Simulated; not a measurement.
# Ru3B2Dy, PBE: a self-consistent calculation at fixed positions

Program: an electronic-structure code (development build), plane waves with its own PAW datasets. The cell is a known structure type with other elements put in, at an estimated volume. It was generated, and needn't be a real material.

## Input

Lengths are in Å, energies in eV and positions fractional. Keys for the starting density, mixing and convergence are left out.

```yaml
crystal:
  lattice:
    - [2.696454, 4.670393, 0.0]
    - [-2.696454, 4.670393, 0.0]
    - [0.0, 0.0, 2.918435]
  atoms:
    - { symbol: Ru, position: [0.5, 0.5, 0.5] }
    - { symbol: Ru, position: [0.5, 0.0, 0.5] }
    - { symbol: Ru, position: [0.0, 0.5, 0.5] }
    - { symbol: B, position: [0.3333, 0.3334, 0.0] }
    - { symbol: B, position: [0.6666, 0.6667, 0.0] }
    - { symbol: Dy, position: [0.0, 0.0, 0.0] }
kpoints:
  mp_grid: { grid: [4, 4, 6], shift: [0.0, 0.0, 0.5] }
magnetization:
  spin_polarized: false
scf:
  occupations: { method: gaussian, width: 0.118 }
  lower_state_search: "off"
hamiltonian:
  pseudopotentials: { kind: paw }
  xc: pbe
basis:
  ecutwfc: 420
```

## Result

- Free energy: -28551.6856 eV per cell, -4758.6143 eV per atom (its zero depends on the PAW datasets)
- Energy extrapolated to zero smearing: -28551.5864 eV per cell
- Valence electrons: 74
- k-points at the start of the run: 21
- Spin: not polarised

Electrons near each atom are the smooth valence density's integral over a sphere (radii in Å: Ru 1.40, B 1.15, Dy 1.40). The spheres may overlap, only waves up to 11 Å⁻¹ are summed, and the values aren't ionic charges.

| Atom | Electrons |
|---|---|
| Ru 1 | 15.72 |
| Ru 2 | 15.72 |
| Ru 3 | 15.72 |
| B 4 | 3.41 |
| B 5 | 3.41 |
| Dy 6 | 18.10 |

Long-wave Fourier components of the smooth valence density, as its integral over the cell times exp(-iG·r), in electrons:

| h k l | d, Å | Re | Im |
|---|---|---|---|
| 0 1 0 | 4.670 | 1.10 | 0.00 |
| 1 0 0 | 4.670 | 1.10 | 0.00 |
| 1 1 0 | 4.670 | 1.10 | 0.00 |
| 0 0 1 | 2.918 | -13.1 | 0.00 |
| 1 -1 0 | 2.696 | 5.14 | 0.00 |
| 1 2 0 | 2.696 | 5.14 | 0.00 |
| 2 1 0 | 2.696 | 5.14 | 0.00 |
| 0 1 1 | 2.475 | 17.7 | 0.00 |
| 0 1 -1 | 2.475 | 17.7 | 0.00 |
| 1 0 1 | 2.475 | 17.7 | 0.00 |
| 1 0 -1 | 2.475 | 17.7 | 0.00 |
| 1 1 1 | 2.475 | 17.7 | 0.00 |
| 1 1 -1 | 2.475 | 17.7 | 0.00 |
| 0 2 0 | 2.335 | 31.1 | 0.00 |

This state isn't known to be the ground state.
